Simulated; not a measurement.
# B2Sn4Rh6, r2SCAN +U: a self-consistent calculation at fixed positions

Program: an electronic-structure code (development build), plane waves with its own PAW datasets. The cell is a crystal's, with a point defect. It was generated, and needn't be a real material.

## Input

Lengths are in Å, energies in eV and positions fractional. Keys for the starting density, mixing and convergence are left out.

```yaml
crystal:
  lattice:
    - [3.382361, 5.613186, -0.03147]
    - [-3.220004, 5.519449, -0.01101]
    - [-0.017414, -0.020875, 5.453485]
  atoms:
    - { symbol: B, position: [0.003543, 0.991901, 0.51559] }
    - { symbol: Sn, position: [0.995756, 0.597403, 0.008324] }
    - { symbol: Sn, position: [0.591229, 0.39989, 0.021391] }
    - { symbol: Sn, position: [0.412297, 0.980427, 0.990018] }
    - { symbol: B, position: [0.985589, 0.001346, 0.997954] }
    - { symbol: Sn, position: [0.671171, 0.66934, 0.50423] }
    - { symbol: Rh, position: [0.252735, 0.742989, 0.267228] }
    - { symbol: Rh, position: [0.750421, 0.004889, 0.741989] }
    - { symbol: Rh, position: [0.001406, 0.254081, 0.259628] }
    - { symbol: Rh, position: [0.260141, 0.740337, 0.728777] }
    - { symbol: Rh, position: [0.731549, 0.013719, 0.255002] }
    - { symbol: Rh, position: [0.984214, 0.275264, 0.756771] }
kpoints:
  mp_grid: { grid: [3, 3, 4], shift: [0.5, 0.5, 0.5] }
magnetization:
  spin_polarized: false
scf:
  occupations: { method: fermi_dirac, width: 0.0117 }
  lower_state_search: "off"
hamiltonian:
  pseudopotentials: { kind: paw }
  xc: r2scan
  hubbard:
    projectors: all-electron-ortho-atomic
    sites: [{ species: Rh, l: d, u_eff: 1.59 }]
basis:
  ecutwfc: 500
```

## Result

- Free energy: -62955.3198 eV per cell, -5246.2766 eV per atom (its zero depends on the PAW datasets)
- Energy extrapolated to zero smearing: -62955.3196 eV per cell
- Valence electrons: 164
- k-points at the start of the run: 18
- Spin: not polarised

Electrons near each atom are the smooth valence density's integral over a sphere (radii in Å: B 1.15, Sn 1.40, Rh 1.40). The spheres may overlap, only waves up to 11 Å⁻¹ are summed, and the values aren't ionic charges.

| Atom | Electrons |
|---|---|
| B 1 | 3.22 |
| Sn 2 | 12.48 |
| Sn 3 | 12.46 |
| Sn 4 | 12.39 |
| B 5 | 3.11 |
| Sn 6 | 12.29 |
| Rh 7 | 16.64 |
| Rh 8 | 16.77 |
| Rh 9 | 16.60 |
| Rh 10 | 16.65 |
| Rh 11 | 16.68 |
| Rh 12 | 16.65 |

Eigenvalues of the Hubbard occupation matrices (for one spin):

- Rh 7 4d: 0.80 0.82 0.86 0.87 0.87
- Rh 8 4d: 0.80 0.81 0.86 0.86 0.89
- Rh 9 4d: 0.80 0.81 0.85 0.86 0.90
- Rh 10 4d: 0.80 0.81 0.85 0.87 0.89
- Rh 11 4d: 0.80 0.82 0.85 0.87 0.89
- Rh 12 4d: 0.79 0.82 0.85 0.87 0.90

Long-wave Fourier components of the smooth valence density, as its integral over the cell times exp(-iG·r), in electrons:

| h k l | d, Å | Re | Im |
|---|---|---|---|
| 1 0 0 | 5.750 | 17.9 | 12.3 |
| 0 1 0 | 5.607 | 16.9 | 9.89 |
| 1 1 0 | 5.564 | 19.5 | -9.31 |
| 0 0 1 | 5.453 | 17.8 | -0.90 |
| 1 0 -1 | 3.975 | -1.32 | -7.01 |
| 1 0 1 | 3.939 | -2.72 | -4.87 |
| 0 1 1 | 3.912 | -3.89 | -10.1 |
| 1 1 -1 | 3.909 | -5.26 | 8.22 |
| 0 1 -1 | 3.906 | -0.68 | -10.7 |
| 1 1 1 | 3.880 | -2.50 | 6.47 |
| 1 -1 0 | 3.300 | -29.0 | 30.7 |
| 2 1 0 | 3.274 | -24.0 | -30.5 |
| 1 2 0 | 3.195 | -20.5 | 28.5 |
| 2 0 0 | 2.875 | -7.85 | -4.65 |

This state isn't known to be the ground state.
